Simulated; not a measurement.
# FHf, PBE with spin-orbit coupling: a self-consistent calculation at fixed positions

Program: an electronic-structure code (development build), plane waves with its own PAW datasets. The cell is a known structure type with other elements put in, at an estimated volume. It was generated, and needn't be a real material.

## Input

Lengths are in Å, energies in eV and positions fractional. Keys for the starting density, mixing and convergence are left out.

```yaml
crystal:
  lattice:
    - [3.119182, 0.0, 0.0]
    - [0.0, 3.119182, 0.0]
    - [0.0, 0.0, 3.119182]
  atoms:
    - { symbol: F, position: [0.5, 0.5, 0.5] }
    - { symbol: Hf, position: [0.0, 0.0, 0.0] }
kpoints:
  mp_grid: { grid: [6, 6, 6], shift: [0.5, 0.5, 0.5] }
magnetization:
  noncollinear: true
  spin_orbit: true
scf:
  occupations: { method: fermi_dirac }
hamiltonian:
  pseudopotentials: { kind: paw_fr }
  xc: pbe
basis:
  ecutwfc: 420
```

## Result

- Free energy: -16547.0039 eV per cell, -8273.5019 eV per atom (its zero depends on the PAW datasets)
- Energy extrapolated to zero smearing: -16546.9760 eV per cell
- Valence electrons: 33
- k-points at the start of the run: 10
- Spin: spinor wavefunctions, with every site's spin moment under 0.01 μB

Electrons near each atom are the smooth valence density's integral over a sphere (radii in Å: F 0.96, Hf 1.40). The spheres may overlap, only waves up to 11 Å⁻¹ are summed, and the values aren't ionic charges.

| Atom | Electrons |
|---|---|
| F 1 | 6.63 |
| Hf 2 | 23.93 |

Long-wave Fourier components of the smooth valence density, as its integral over the cell times exp(-iG·r), in electrons:

| h k l | d, Å | Re | Im |
|---|---|---|---|
| 0 0 1 | 3.119 | 12.3 | 0.00 |
| 0 1 0 | 3.119 | 12.3 | 0.00 |
| 1 0 0 | 3.119 | 12.3 | 0.00 |
| 0 1 1 | 2.206 | 17.9 | 0.00 |
| 0 1 -1 | 2.206 | 17.9 | 0.00 |
| 1 0 1 | 2.206 | 17.9 | 0.00 |
| 1 0 -1 | 2.206 | 17.9 | 0.00 |
| 1 1 0 | 2.206 | 17.9 | 0.00 |
| 1 -1 0 | 2.206 | 17.9 | 0.00 |
| 1 1 1 | 1.801 | 7.03 | 0.00 |
| 1 1 -1 | 1.801 | 7.03 | 0.00 |
| 1 -1 1 | 1.801 | 7.03 | 0.00 |
| 1 -1 -1 | 1.801 | 7.03 | 0.00 |
| 0 0 2 | 1.560 | 11.4 | 0.00 |

This state isn't known to be the ground state.
